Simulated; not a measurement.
# C4O8, PBE: a self-consistent calculation at fixed positions

Program: an electronic-structure code (development build), plane waves with its own PAW datasets. The cell is strained, with displaced atoms. It was generated, and needn't be a real material.

## Input

Lengths are in Å, energies in eV and positions fractional. Keys for the starting density, mixing and convergence are left out.

```yaml
crystal:
  lattice:
    - [5.58379164, 0.10527133, 0.05387811]
    - [0.10527133, 5.6122854, 0.05801324]
    - [0.05387811, 0.05801324, 5.64928777]
  atoms:
    - { symbol: C, position: [0.00522957, 0.01421207, 0.9898634] }
    - { symbol: C, position: [0.49801867, 0.99973816, 0.5056262] }
    - { symbol: C, position: [0.50110602, 0.50910735, 0.00510895] }
    - { symbol: C, position: [0.01792764, 0.52537955, 0.49694715] }
    - { symbol: O, position: [0.09760036, 0.10738238, 0.10341351] }
    - { symbol: O, position: [0.38992518, 0.8756473, 0.62345222] }
    - { symbol: O, position: [0.59855883, 0.39637969, 0.88482933] }
    - { symbol: O, position: [0.87715194, 0.62477584, 0.40112051] }
    - { symbol: O, position: [0.87017588, 0.87455031, 0.89018838] }
    - { symbol: O, position: [0.60947041, 0.09003836, 0.39031285] }
    - { symbol: O, position: [0.39493596, 0.60979633, 0.13760072] }
    - { symbol: O, position: [0.10417969, 0.39562979, 0.61360748] }
kpoints:
  mp_grid: { grid: [3, 3, 3], shift: [0.0, 0.5, 0.5] }
magnetization:
  spin_polarized: false
scf:
  occupations: { method: fermi_dirac }
  lower_state_search: "off"
hamiltonian:
  pseudopotentials: { kind: paw }
  xc: pbe
basis:
  ecutwfc: 420
```

## Result

- Free energy: -5533.5971 eV per cell, -461.1331 eV per atom (its zero depends on the PAW datasets)
- Energy extrapolated to zero smearing: -5533.5971 eV per cell
- Valence electrons: 64
- k-points at the start of the run: 14
- Spin: not polarised

Electrons near each atom are the smooth valence density's integral over a sphere (radii in Å: C 1.06, O 0.95). The spheres may overlap, only waves up to 11 Å⁻¹ are summed, and the values aren't ionic charges.

| Atom | Electrons |
|---|---|
| C 1 | 6.52 |
| C 2 | 6.94 |
| C 3 | 6.94 |
| C 4 | 6.90 |
| O 5 | 6.35 |
| O 6 | 6.09 |
| O 7 | 6.23 |
| O 8 | 6.17 |
| O 9 | 5.85 |
| O 10 | 6.30 |
| O 11 | 6.16 |
| O 12 | 6.20 |

Long-wave Fourier components of the smooth valence density, as its integral over the cell times exp(-iG·r), in electrons:

| h k l | d, Å | Re | Im |
|---|---|---|---|
| 0 0 1 | 5.648 | -0.52 | 0.62 |
| 0 1 0 | 5.609 | -0.13 | 2.63 |
| 1 0 0 | 5.580 | -0.78 | 0.74 |
| 1 1 0 | 4.032 | -0.78 | 0.30 |
| 0 1 1 | 4.020 | 0.61 | -1.56 |
| 1 0 1 | 4.007 | 0.08 | 0.72 |
| 0 1 -1 | 3.940 | 0.17 | -1.32 |
| 1 0 -1 | 3.933 | 0.11 | -0.14 |
| 1 -1 0 | 3.884 | 1.25 | 1.57 |
| 1 1 1 | 3.325 | 25.5 | -2.03 |
| 1 1 -1 | 3.239 | 24.5 | 0.06 |
| 1 -1 -1 | 3.202 | 24.4 | 0.69 |
| 1 -1 1 | 3.199 | 26.2 | -0.80 |
| 0 0 2 | 2.824 | 12.4 | -0.18 |

This state isn't known to be the ground state.
